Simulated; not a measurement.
# YPb3, PBE: a self-consistent calculation at fixed positions

Program: an electronic-structure code (development build), plane waves with its own PAW datasets. The cell matches entry 1523308 of the Crystallography Open Database, at 1.013 times its volume per atom.

## Input

Lengths are in Å, energies in eV and positions fractional. Keys for the starting density, mixing and convergence are left out.

```yaml
crystal:
  lattice:
    - [4.843879, 0.0, 0.0]
    - [0.0, 4.843879, 0.0]
    - [0.0, 0.0, 4.843879]
  atoms:
    - { symbol: "Y", position: [0.0, 0.0, 0.0] }
    - { symbol: Pb, position: [0.0, 0.5, 0.5] }
    - { symbol: Pb, position: [0.5, 0.0, 0.5] }
    - { symbol: Pb, position: [0.5, 0.5, 0.0] }
kpoints:
  mp_grid: { grid: [4, 4, 4], shift: [0.0, 0.0, 0.0] }
magnetization:
  spin_polarized: false
scf:
  occupations: { method: fermi_dirac }
  lower_state_search: "off"
hamiltonian:
  pseudopotentials: { kind: paw }
  xc: pbe
basis:
  ecutwfc: 420
```

## Result

- Free energy: -39569.0402 eV per cell, -9892.2600 eV per atom (its zero depends on the PAW datasets)
- Energy extrapolated to zero smearing: -39569.0052 eV per cell
- Valence electrons: 53
- k-points at the start of the run: 10
- Spin: not polarised

Electrons near each atom are the smooth valence density's integral over a sphere (radii in Å: Y 1.40, Pb 1.40). The spheres may overlap, only waves up to 11 Å⁻¹ are summed, and the values aren't ionic charges.

| Atom | Electrons |
|---|---|
| Y 1 | 8.79 |
| Pb 2 | 12.06 |
| Pb 3 | 12.06 |
| Pb 4 | 12.06 |

Long-wave Fourier components of the smooth valence density, as its integral over the cell times exp(-iG·r), in electrons:

| h k l | d, Å | Re | Im |
|---|---|---|---|
| 0 0 1 | 4.844 | -2.86 | 0.00 |
| 0 1 0 | 4.844 | -2.86 | 0.00 |
| 1 0 0 | 4.844 | -2.86 | 0.00 |
| 0 1 1 | 3.425 | -2.59 | 0.00 |
| 0 1 -1 | 3.425 | -2.59 | 0.00 |
| 1 0 1 | 3.425 | -2.59 | 0.00 |
| 1 0 -1 | 3.425 | -2.59 | 0.00 |
| 1 1 0 | 3.425 | -2.59 | 0.00 |
| 1 -1 0 | 3.425 | -2.59 | 0.00 |
| 1 1 1 | 2.797 | 25.5 | 0.00 |
| 1 1 -1 | 2.797 | 25.5 | 0.00 |
| 1 -1 1 | 2.797 | 25.5 | 0.00 |
| 1 -1 -1 | 2.797 | 25.5 | 0.00 |
| 0 0 2 | 2.422 | 21.2 | 0.00 |

This state isn't known to be the ground state.
